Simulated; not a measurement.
# Al2Se4Hg, a composed functional: a self-consistent calculation at fixed positions

Program: an electronic-structure code (development build), plane waves with its own PAW datasets. The cell is a known structure type with other elements put in, then strained and with its atoms displaced. It was generated, and needn't be a real material.

## Input

Lengths are in Å, energies in eV and positions fractional. Keys for the starting density, mixing and convergence are left out.

```yaml
crystal:
  lattice:
    - [0.130958, 5.786511, -0.012612]
    - [5.702709, 0.130958, -0.073421]
    - [2.990878, 2.971454, -5.810816]
  atoms:
    - { symbol: Al, position: [0.713293, 0.301717, 0.532498] }
    - { symbol: Se, position: [0.413719, 0.382254, 0.727721] }
    - { symbol: Se, position: [0.595413, 0.113587, 0.2677] }
    - { symbol: Se, position: [0.87914, 0.895151, 0.71863] }
    - { symbol: Se, position: [0.077283, 0.595915, 0.290931] }
    - { symbol: Hg, position: [0.986859, 0.013751, 0.943537] }
    - { symbol: Al, position: [0.567655, 0.550248, 0.932571] }
kpoints:
  mp_grid: { grid: [2, 3, 2], shift: [0, 0, 0] }
magnetization:
  spin_polarized: false
scf:
  occupations: { method: fermi_dirac }
hamiltonian:
  pseudopotentials: { kind: paw }
  xc:
    exchange: pbe
    correlation: pbe
    exx: [{ coeff: 0.377, omega: 0.632 }, { coeff: 0.138 }]
total_charge: -2
basis:
  ecutwfc: 420
```

## Result

The hybrid ran on the mesh above. Its free energy and density were then corrected to a 4×4×3 mesh, by adding the change that a PBE run showed between the two meshes.

- Free energy: -36762.5994 eV per cell, -5251.7999 eV per atom (its zero depends on the PAW datasets)
- Valence electrons: 92
- k-points at the start of the run: 8
- Spin: not polarised

Electrons near each atom are the smooth valence density's integral over a sphere (radii in Å: Al 1.40, Se 1.40, Hg 1.40). The spheres may overlap, only waves up to 11 Å⁻¹ are summed, and the values aren't ionic charges.

| Atom | Electrons |
|---|---|
| Al 1 | 3.15 |
| Se 2 | 15.53 |
| Se 3 | 15.06 |
| Se 4 | 15.53 |
| Se 5 | 15.21 |
| Hg 6 | 18.88 |
| Al 7 | 2.25 |

Long-wave Fourier components of the smooth valence density, as its integral over the cell times exp(-iG·r), in electrons:

| h k l | d, Å | Re | Im |
|---|---|---|---|
| 0 0 1 | 5.766 | 6.07 | 7.21 |
| 1 0 1 | 5.176 | 10.7 | 2.89 |
| 1 0 0 | 5.162 | 13.8 | 7.35 |
| 0 1 1 | 5.160 | 15.9 | 5.54 |
| 0 1 0 | 5.057 | 14.3 | -4.55 |
| 1 1 1 | 4.154 | 14.3 | 11.4 |
| 1 -1 0 | 3.969 | 14.7 | -2.37 |
| 1 1 2 | 3.405 | 14.7 | -38.2 |
| 1 1 0 | 3.337 | 11.4 | 43.7 |
| 1 -1 -1 | 3.293 | 16.1 | -46.7 |
| 1 -1 1 | 3.246 | 11.6 | 52.5 |
| 0 1 2 | 3.225 | 8.20 | 5.91 |
| 1 0 2 | 3.206 | 13.7 | 8.89 |
| 1 0 -1 | 3.196 | 11.4 | -1.54 |

This state isn't known to be the ground state.
